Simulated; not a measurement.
# Lu2Sr2Cu2S6, r2SCAN: a self-consistent calculation at fixed positions

Program: an electronic-structure code (development build), plane waves with its own PAW datasets. The cell is strained, with displaced atoms. It was generated, and needn't be a real material.

## Input

Lengths are in Å, energies in eV and positions fractional. Keys for the starting density, mixing and convergence are left out.

```yaml
crystal:
  lattice:
    - [3.883115, -0.02799, -0.045342]
    - [1.987898, -6.657057, 0.027172]
    - [0.116172, 0.077134, -10.103596]
  atoms:
    - { symbol: Lu, position: [0.025818, 0.983435, 0.018009] }
    - { symbol: Lu, position: [0.982291, 0.988792, 0.492477] }
    - { symbol: Sr, position: [0.715073, 0.495717, 0.747116] }
    - { symbol: Sr, position: [0.288839, 0.492655, 0.252525] }
    - { symbol: Cu, position: [0.422514, 0.058298, 0.744538] }
    - { symbol: Cu, position: [0.510069, 0.940854, 0.250883] }
    - { symbol: S, position: [0.339091, 0.285611, 0.93352] }
    - { symbol: S, position: [0.66613, 0.736605, 0.4371] }
    - { symbol: S, position: [0.615031, 0.739712, 0.062341] }
    - { symbol: S, position: [0.377747, 0.248046, 0.566627] }
    - { symbol: S, position: [0.149336, 0.841814, 0.757332] }
    - { symbol: S, position: [0.890407, 0.148123, 0.241531] }
kpoints:
  mp_grid: { grid: [5, 3, 2], shift: [0.5, 0.0, 0.0] }
magnetization:
  spin_polarized: false
scf:
  occupations: { method: fermi_dirac, width: 0.0175 }
  lower_state_search: "off"
hamiltonian:
  pseudopotentials: { kind: paw }
  xc: r2scan
basis:
  ecutwfc: 500
```

## Result

- Free energy: -55316.7348 eV per cell, -4609.7279 eV per atom (its zero depends on the PAW datasets)
- Energy extrapolated to zero smearing: -55316.7348 eV per cell
- Valence electrons: 144
- k-points at the start of the run: 16
- Spin: not polarised

Electrons near each atom are the smooth valence density's integral over a sphere (radii in Å: Lu 1.40, Sr 1.40, Cu 1.40, S 1.32). The spheres may overlap, only waves up to 11 Å⁻¹ are summed, and the values aren't ionic charges.

| Atom | Electrons |
|---|---|
| Lu 1 | 22.94 |
| Lu 2 | 22.91 |
| Sr 3 | 8.02 |
| Sr 4 | 7.98 |
| Cu 5 | 18.92 |
| Cu 6 | 18.80 |
| S 7 | 5.36 |
| S 8 | 5.49 |
| S 9 | 5.51 |
| S 10 | 5.50 |
| S 11 | 5.58 |
| S 12 | 5.57 |

Long-wave Fourier components of the smooth valence density, as the integral over the cell of the density times exp(-iG·r), in electrons:

| h k l | d, Å | Re | Im |
|---|---|---|---|
| 0 0 1 | 10.101 | -0.56 | -3.48 |
| 0 1 0 | 6.642 | 66.2 | 3.68 |
| 0 1 -1 | 5.589 | -13.7 | 4.84 |
| 0 1 1 | 5.511 | 11.1 | -2.89 |
| 0 0 2 | 5.050 | -2.89 | -3.80 |
| 0 1 -2 | 4.050 | 16.2 | 8.05 |
| 0 1 2 | 3.991 | 14.4 | -0.41 |
| 1 1 0 | 3.741 | 6.47 | -4.80 |
| 1 0 0 | 3.712 | 1.21 | -8.05 |
| 1 1 1 | 3.529 | 4.84 | -8.40 |
| 1 0 1 | 3.514 | 6.90 | -7.74 |
| 1 1 -1 | 3.487 | -1.32 | -1.83 |
| 1 0 -1 | 3.454 | -5.98 | -4.22 |
| 0 0 3 | 3.367 | 0.57 | -8.53 |

This state isn't known to be the ground state.
